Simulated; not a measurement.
# Cd2NaVCl6, PBE: a self-consistent calculation at fixed positions

Program: an electronic-structure code (development build), plane waves with its own PAW datasets. The cell is a known structure type with other elements put in, at an estimated volume. It was generated, and needn't be a real material.

## Input

Lengths are in Å, energies in eV and positions fractional. Keys for the starting density, mixing and convergence are left out.

```yaml
crystal:
  lattice:
    - [0.0, 4.925085, 4.925085]
    - [4.925085, 0.0, 4.925085]
    - [4.925085, 4.925085, 0.0]
  atoms:
    - { symbol: Cd, position: [0.25, 0.25, 0.25] }
    - { symbol: Cd, position: [0.75, 0.75, 0.75] }
    - { symbol: Na, position: [0.5, 0.5, 0.5] }
    - { symbol: V, position: [0.0, 0.0, 0.0] }
    - { symbol: Cl, position: [0.23135, 0.76865, 0.76865] }
    - { symbol: Cl, position: [0.76865, 0.23135, 0.76865] }
    - { symbol: Cl, position: [0.76865, 0.23135, 0.23135] }
    - { symbol: Cl, position: [0.23135, 0.76865, 0.23135] }
    - { symbol: Cl, position: [0.76865, 0.76865, 0.23135] }
    - { symbol: Cl, position: [0.23135, 0.23135, 0.76865] }
kpoints:
  mp_grid: { grid: [3, 3, 3], shift: [0.0, 0.0, 0.0] }
magnetization:
  spin_polarized: false
scf:
  occupations: { method: gaussian, width: 0.1133 }
  lower_state_search: "off"
hamiltonian:
  pseudopotentials: { kind: paw }
  xc: pbe
total_charge: -1
basis:
  ecutwfc: 420
```

## Result

- Free energy: -27387.7256 eV per cell, -2738.7726 eV per atom (its zero depends on the PAW datasets)
- Energy extrapolated to zero smearing: -27387.6997 eV per cell
- Valence electrons: 105
- k-points at the start of the run: 4
- Spin: not polarised

Electrons near each atom are the smooth valence density's integral over a sphere (radii in Å: Cd 1.40, Na 1.40, V 1.40, Cl 1.28). The spheres may overlap, only waves up to 11 Å⁻¹ are summed, and the values aren't ionic charges.

| Atom | Electrons |
|---|---|
| Cd 1 | 18.59 |
| Cd 2 | 18.59 |
| Na 3 | 8.39 |
| V 4 | 12.65 |
| Cl 5 | 6.29 |
| Cl 6 | 6.29 |
| Cl 7 | 6.29 |
| Cl 8 | 6.29 |
| Cl 9 | 6.29 |
| Cl 10 | 6.29 |

Long-wave Fourier components of the smooth valence density, as its integral over the cell times exp(-iG·r), in electrons:

| h k l | d, Å | Re | Im |
|---|---|---|---|
| 0 0 1 | 5.687 | 7.26 | 0.00 |
| 0 1 0 | 5.687 | 7.26 | 0.00 |
| 1 0 0 | 5.687 | 7.26 | 0.00 |
| 1 1 1 | 5.687 | 7.26 | 0.00 |
| 0 1 1 | 4.925 | -4.40 | 0.00 |
| 1 0 1 | 4.925 | -4.40 | 0.00 |
| 1 1 0 | 4.925 | -4.40 | 0.00 |
| 1 2 1 | 3.483 | 37.5 | 0.00 |
| 2 1 1 | 3.483 | 37.5 | 0.00 |
| 0 1 -1 | 3.483 | 37.5 | 0.00 |
| 1 0 -1 | 3.483 | 37.5 | 0.00 |
| 1 1 2 | 3.483 | 37.5 | 0.00 |
| 1 -1 0 | 3.483 | 37.5 | 0.00 |
| 0 1 2 | 2.970 | 0.84 | 0.00 |

This state isn't known to be the ground state.
